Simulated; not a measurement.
# Y2Tl2K2S8, r2SCAN: a self-consistent calculation at fixed positions

Program: an electronic-structure code (development build), plane waves with its own PAW datasets. The cell is a known structure type with other elements put in, at an estimated volume. It was generated, and needn't be a real material.

## Input

Lengths are in Å, energies in eV and positions fractional. Keys for the starting density, mixing and convergence are left out.

```yaml
crystal:
  lattice:
    - [6.612251, 0.0, 0.0]
    - [0.0, 6.831356, 0.0]
    - [-2.747828, 0.0, 8.421917]
  atoms:
    - { symbol: "Y", position: [0.23042, 0.48217, 0.55148] }
    - { symbol: "Y", position: [0.76958, 0.98217, 0.44852] }
    - { symbol: Tl, position: [0.77893, 0.51702, 0.67611] }
    - { symbol: Tl, position: [0.22107, 0.01702, 0.32389] }
    - { symbol: K, position: [0.26569, 0.5009, 0.06317] }
    - { symbol: K, position: [0.73431, 0.0009, 0.93683] }
    - { symbol: S, position: [0.5771, 0.5186, 0.83662] }
    - { symbol: S, position: [0.4229, 0.0186, 0.16338] }
    - { symbol: S, position: [0.0282, 0.75584, 0.7201] }
    - { symbol: S, position: [0.9718, 0.25584, 0.2799] }
    - { symbol: S, position: [0.9861, 0.24658, 0.70269] }
    - { symbol: S, position: [0.0139, 0.74658, 0.29731] }
    - { symbol: S, position: [0.56673, 0.5804, 0.42636] }
    - { symbol: S, position: [0.43327, 0.0804, 0.57364] }
kpoints:
  mp_grid: { grid: [3, 3, 2], shift: [0.0, 0.5, 0.5] }
magnetization:
  spin_polarized: false
scf:
  occupations: { method: fermi_dirac, width: 0.0205 }
  lower_state_search: "off"
hamiltonian:
  pseudopotentials: { kind: paw }
  xc: r2scan
total_charge: 1
basis:
  ecutwfc: 500
```

## Result

- Free energy: -40984.0409 eV per cell, -2927.4315 eV per atom (its zero depends on the PAW datasets)
- Energy extrapolated to zero smearing: -40984.0338 eV per cell
- Valence electrons: 113
- k-points at the start of the run: 6
- Spin: not polarised

Electrons near each atom are the smooth valence density's integral over a sphere (radii in Å: Y 1.40, Tl 1.40, K 1.40, S 1.32). The spheres may overlap, only waves up to 11 Å⁻¹ are summed, and the values aren't ionic charges.

| Atom | Electrons |
|---|---|
| Y 1 | 8.63 |
| Y 2 | 8.63 |
| Tl 3 | 11.97 |
| Tl 4 | 11.97 |
| K 5 | 7.79 |
| K 6 | 7.79 |
| S 7 | 5.37 |
| S 8 | 5.37 |
| S 9 | 5.38 |
| S 10 | 5.38 |
| S 11 | 5.38 |
| S 12 | 5.38 |
| S 13 | 5.39 |
| S 14 | 5.39 |

Long-wave Fourier components of the smooth valence density, as its integral over the cell times exp(-iG·r), in electrons:

| h k l | d, Å | Re | Im |
|---|---|---|---|
| 0 0 1 | 8.422 | -23.1 | 0.00 |
| 1 0 0 | 6.286 | 6.33 | 0.00 |
| 1 0 -1 | 6.010 | 14.2 | 0.00 |
| 0 1 1 | 5.305 | -0.50 | -21.6 |
| 0 1 -1 | 5.305 | 0.50 | 21.6 |
| 1 1 0 | 4.626 | -3.49 | 2.23 |
| 1 -1 0 | 4.626 | 3.49 | 2.23 |
| 1 1 -1 | 4.512 | 4.60 | 7.56 |
| 1 -1 -1 | 4.512 | -4.60 | 7.56 |
| 1 0 1 | 4.423 | -23.2 | 0.00 |
| 0 0 2 | 4.211 | -3.74 | 0.00 |
| 1 0 -2 | 4.143 | -7.21 | 0.00 |
| 1 1 1 | 3.713 | 1.72 | 6.36 |
| 1 -1 1 | 3.713 | -1.72 | 6.36 |

This state isn't known to be the ground state.
